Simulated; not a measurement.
# Ga2MoS4, PBE: a self-consistent calculation at fixed positions

Program: an electronic-structure code (development build), plane waves with its own PAW datasets. The cell is a crystal's, with a point defect. It was generated, and needn't be a real material.

## Input

Lengths are in Å, energies in eV and positions fractional. Keys for the starting density, mixing and convergence are left out.

```yaml
crystal:
  lattice:
    - [-0.053667, 5.374825, 0.059204]
    - [5.383461, -0.053667, -0.161301]
    - [2.810606, 2.607098, -5.165338]
  atoms:
    - { symbol: Ga, position: [0.530141, 0.537109, 0.986512] }
    - { symbol: Ga, position: [0.753567, 0.227215, 0.479483] }
    - { symbol: Mo, position: [0.022097, 0.059479, 0.007727] }
    - { symbol: S, position: [0.417733, 0.400816, 0.712968] }
    - { symbol: S, position: [0.505293, 0.09488, 0.295241] }
    - { symbol: S, position: [0.919476, 0.782162, 0.745875] }
    - { symbol: S, position: [0.171006, 0.585502, 0.257779] }
kpoints:
  mp_grid: { grid: [4, 4, 4], shift: [0.5, 0.0, 0.5] }
magnetization:
  spin_polarized: false
scf:
  occupations: { method: fermi_dirac }
  lower_state_search: "off"
hamiltonian:
  pseudopotentials: { kind: paw }
  xc: pbe
basis:
  ecutwfc: 420
```

## Result

- Free energy: -16129.5083 eV per cell, -2304.2155 eV per atom (its zero depends on the PAW datasets)
- Energy extrapolated to zero smearing: -16129.3855 eV per cell
- Valence electrons: 64
- k-points at the start of the run: 32
- Spin: not polarised

Electrons near each atom are the smooth valence density's integral over a sphere (radii in Å: Ga 1.40, Mo 1.40, S 1.32). The spheres may overlap, only waves up to 11 Å⁻¹ are summed, and the values aren't ionic charges.

| Atom | Electrons |
|---|---|
| Ga 1 | 12.78 |
| Ga 2 | 11.99 |
| Mo 3 | 12.38 |
| S 4 | 5.48 |
| S 5 | 5.33 |
| S 6 | 5.43 |
| S 7 | 5.39 |

Long-wave Fourier components of the smooth valence density, as its integral over the cell times exp(-iG·r), in electrons:

| h k l | d, Å | Re | Im |
|---|---|---|---|
| 0 0 1 | 5.107 | 8.48 | -0.95 |
| 0 1 1 | 4.875 | -5.89 | 6.48 |
| 1 0 0 | 4.796 | -2.07 | 7.69 |
| 1 0 1 | 4.715 | -0.98 | -8.81 |
| 0 1 0 | 4.647 | -1.83 | -10.6 |
| 1 -1 0 | 3.837 | 9.12 | 1.03 |
| 1 1 1 | 3.765 | 7.14 | -9.45 |
| 1 -1 -1 | 3.154 | 23.5 | -9.93 |
| 1 1 2 | 3.069 | 25.4 | -13.9 |
| 1 1 0 | 2.993 | 22.1 | 2.79 |
| 1 -1 1 | 2.988 | 27.8 | 11.3 |
| 0 1 2 | 2.955 | 3.08 | -10.4 |
| 1 0 -1 | 2.903 | 0.70 | -7.99 |
| 1 0 2 | 2.849 | -3.40 | 8.51 |

This state isn't known to be the ground state.
